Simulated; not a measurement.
# HfNi2Sn, PBE: a self-consistent calculation at fixed positions

Program: an electronic-structure code (development build), plane waves with its own PAW datasets. The cell is a known structure type with other elements put in, at an estimated volume, with no exact symmetry. It was generated, and needn't be a real material.

## Input

Lengths are in Å, energies in eV and positions fractional. Keys for the starting density, mixing and convergence are left out.

```yaml
crystal:
  lattice:
    - [0.015591, 3.095283, 3.202465]
    - [3.175625, 0.05403, 3.164026]
    - [3.180038, 3.061257, 0.049617]
  atoms:
    - { symbol: Hf, position: [0.502377, 0.54063, 0.466584] }
    - { symbol: Ni, position: [0.296492, 0.184768, 0.306945], spin: 1.39, spin_axis: [-0.59236, -0.30964, 0.7438] }
    - { symbol: Ni, position: [0.779892, 0.785227, 0.634951], spin: 1.39, spin_axis: [0.71613, 0.67463, 0.17895] }
    - { symbol: Sn, position: [0.019949, 0.932544, 0.959488] }
kpoints:
  mp_grid: { grid: [5, 5, 5], shift: [0.0, 0.5, 0.5] }
magnetization:
  noncollinear: true
  spin_orbit: false
scf:
  occupations: { method: cold, width: 0.0255 }
hamiltonian:
  pseudopotentials: { kind: paw }
  xc: pbe
basis:
  ecutwfc: 420
```

## Result

The moments were held by a constraint that the input above leaves out: spin_locking {"lock_directions": true}.

- Free energy: -33425.7311 eV per cell, -8356.4328 eV per atom (its zero depends on the PAW datasets)
- Energy extrapolated to zero smearing: -33425.7309 eV per cell
- Valence electrons: 76
- k-points at the start of the run: 63
- Spin: spinor wavefunctions, with every site's spin moment under 0.01 μB

Electrons near each atom are the smooth valence density's integral over a sphere (radii in Å: Hf 1.40, Ni 1.38, Sn 1.40). The spheres may overlap, only waves up to 11 Å⁻¹ are summed, and the values aren't ionic charges.

| Atom | Electrons |
|---|---|
| Hf 1 | 24.25 |
| Ni 2 | 18.10 |
| Ni 3 | 17.98 |
| Sn 4 | 12.67 |

Long-wave Fourier components of the smooth valence density, as the integral over the cell of the density times exp(-iG·r), in electrons:

| h k l | d, Å | Re | Im |
|---|---|---|---|
| 1 1 1 | 3.655 | -3.25 | 6.48 |
| 1 0 0 | 3.631 | -11.5 | -0.54 |
| 0 0 1 | 3.577 | -24.8 | -4.41 |
| 0 1 0 | 3.570 | -0.98 | 9.60 |
| 0 1 1 | 3.170 | -1.65 | -2.97 |
| 1 1 0 | 3.158 | -1.28 | 1.61 |
| 1 0 1 | 3.050 | 2.68 | 5.81 |
| 1 2 1 | 2.241 | 38.9 | 3.77 |
| 1 0 -1 | 2.233 | 37.3 | -13.5 |
| 2 1 1 | 2.225 | 40.1 | -2.90 |
| 1 1 2 | 2.205 | 32.5 | 9.62 |
| 1 -1 0 | 2.191 | 37.8 | -6.79 |
| 0 1 -1 | 2.163 | 32.0 | -6.23 |
| 2 2 1 | 1.917 | -7.82 | 7.45 |
